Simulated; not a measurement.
# Cu2O4Ag2, r2SCAN: a self-consistent calculation at fixed positions

Program: an electronic-structure code (development build), plane waves with its own PAW datasets. The cell is a known structure type with other elements put in, at an estimated volume. It was generated, and needn't be a real material.

## Input

Lengths are in Å, energies in eV and positions fractional. Keys for the starting density, mixing and convergence are left out.

```yaml
crystal:
  lattice:
    - [1.54192653, 2.67069457, 0.0]
    - [-1.54192653, 2.67069457, 0.0]
    - [0.0, 0.0, 12.57794217]
  atoms:
    - { symbol: Cu, position: [0.0, 0.0, 0.0] }
    - { symbol: Cu, position: [0.0, 0.0, 0.5] }
    - { symbol: O, position: [0.3333, 0.3334, 0.0833] }
    - { symbol: O, position: [0.6666, 0.6667, 0.5833] }
    - { symbol: O, position: [0.3333, 0.3334, 0.4167] }
    - { symbol: O, position: [0.6667, 0.6667, 0.9167] }
    - { symbol: Ag, position: [0.3333, 0.3334, 0.25] }
    - { symbol: Ag, position: [0.6666, 0.6667, 0.75] }
kpoints:
  mp_grid: { grid: [7, 7, 2], shift: [0.0, 0.0, 0.5] }
magnetization:
  spin_polarized: false
scf:
  occupations: { method: cold, width: 0.0665 }
  lower_state_search: "off"
hamiltonian:
  pseudopotentials: { kind: paw }
  xc: r2scan
basis:
  ecutwfc: 500
```

## Result

- Free energy: -30737.1584 eV per cell, -3842.1448 eV per atom (its zero depends on the PAW datasets)
- Energy extrapolated to zero smearing: -30737.1606 eV per cell
- Valence electrons: 100
- k-points at the start of the run: 49
- Spin: not polarised

Electrons near each atom are the smooth valence density's integral over a sphere (radii in Å: Cu 1.40, O 0.95, Ag 1.40). The spheres may overlap, only waves up to 11 Å⁻¹ are summed, and the values aren't ionic charges.

| Atom | Electrons |
|---|---|
| Cu 1 | 18.80 |
| Cu 2 | 18.80 |
| O 3 | 5.59 |
| O 4 | 5.59 |
| O 5 | 5.59 |
| O 6 | 5.59 |
| Ag 7 | 18.11 |
| Ag 8 | 18.11 |

Long-wave Fourier components of the smooth valence density, as the integral over the cell of the density times exp(-iG·r), in electrons:

| h k l | d, Å | Re | Im |
|---|---|---|---|
| 0 0 2 | 6.289 | 12.4 | 0.00 |
| 0 0 4 | 3.144 | 46.3 | 0.00 |
| 0 1 0 | 2.671 | 7.65 | 0.01 |
| 1 0 0 | 2.671 | 7.66 | 0.00 |
| 1 1 0 | 2.671 | 7.66 | 0.00 |
| 0 1 1 | 2.612 | -26.4 | 0.01 |
| 0 1 -1 | 2.612 | 26.4 | -0.01 |
| 1 0 1 | 2.612 | -26.4 | -0.01 |
| 1 0 -1 | 2.612 | 26.4 | 0.01 |
| 1 1 1 | 2.612 | 26.4 | 0.00 |
| 1 1 -1 | 2.612 | -26.4 | 0.00 |
| 0 1 2 | 2.458 | 33.0 | 0.00 |
| 0 1 -2 | 2.458 | 33.0 | 0.00 |
| 1 0 2 | 2.458 | 33.0 | 0.00 |

This state isn't known to be the ground state.
